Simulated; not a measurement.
# TiGaFe2, a composed functional: a self-consistent calculation at fixed positions

Program: an electronic-structure code (development build), plane waves with its own PAW datasets. The cell is a known structure type with other elements put in, at an estimated volume. It was generated, and needn't be a real material.

## Input

Lengths are in Å, energies in eV and positions fractional. Keys for the starting density, mixing and convergence are left out.

```yaml
crystal:
  lattice:
    - [0.0, 2.97588246, 2.97588246]
    - [2.97588246, 0.0, 2.97588246]
    - [2.97588246, 2.97588246, 0.0]
  atoms:
    - { symbol: Ti, position: [0.5, 0.5, 0.5], spin: 1.0 }
    - { symbol: Ga, position: [0.0, 0.0, 0.0] }
    - { symbol: Fe, position: [0.25, 0.25, 0.25], spin: 4.0 }
    - { symbol: Fe, position: [0.75, 0.75, 0.75], spin: 4.0 }
kpoints:
  mp_grid: { grid: [5, 5, 5], shift: [0, 0, 0] }
magnetization:
  spin_polarized: true
scf:
  occupations: { method: fermi_dirac }
hamiltonian:
  pseudopotentials: { kind: paw }
  xc: { preset: r2scan0, exx: 0.121 }
basis:
  ecutwfc: 500
```

## Result

- Free energy: -15263.4887 eV per cell, -3815.8722 eV per atom (its zero depends on the PAW datasets)
- Energy extrapolated to zero smearing: -15263.4658 eV per cell
- Valence electrons: 57
- k-points at the start of the run: 10
- Spin: collinear
- Total spin moment of the cell: about 4.5 μB

Electrons near each atom are the smooth valence density's integral over a sphere (radii in Å: Ti 1.40, Ga 1.40, Fe 1.40). The spheres may overlap, only waves up to 11 Å⁻¹ are summed, and the values aren't ionic charges. The spin moments are the program's own, from other spheres that don't overlap.

| Atom | Electrons | Spin moment, μB |
|---|---|---|
| Ti 1 | 11.21 | -1.06 |
| Ga 2 | 12.60 | 0.01 |
| Fe 3 | 15.81 | 3.07 |
| Fe 4 | 15.81 | 3.07 |

Long-wave Fourier components of the smooth valence density, as the integral over the cell of the density times exp(-iG·r), in electrons:

| h k l | d, Å | Re | Im |
|---|---|---|---|
| 0 0 1 | 3.436 | 1.69 | 0.00 |
| 0 1 0 | 3.436 | 1.69 | 0.00 |
| 1 0 0 | 3.436 | 1.69 | 0.00 |
| 1 1 1 | 3.436 | 1.70 | 0.00 |
| 0 1 1 | 2.976 | -6.35 | 0.00 |
| 1 0 1 | 2.976 | -6.35 | 0.00 |
| 1 1 0 | 2.976 | -6.35 | 0.00 |
| 0 1 -1 | 2.104 | 29.8 | 0.00 |
| 1 0 -1 | 2.104 | 29.8 | 0.00 |
| 1 1 2 | 2.104 | 29.8 | 0.00 |
| 1 2 1 | 2.104 | 29.8 | 0.00 |
| 1 -1 0 | 2.104 | 29.8 | 0.00 |
| 2 1 1 | 2.104 | 29.8 | 0.00 |
| 0 1 2 | 1.794 | 2.23 | 0.00 |

This state isn't known to be the ground state.
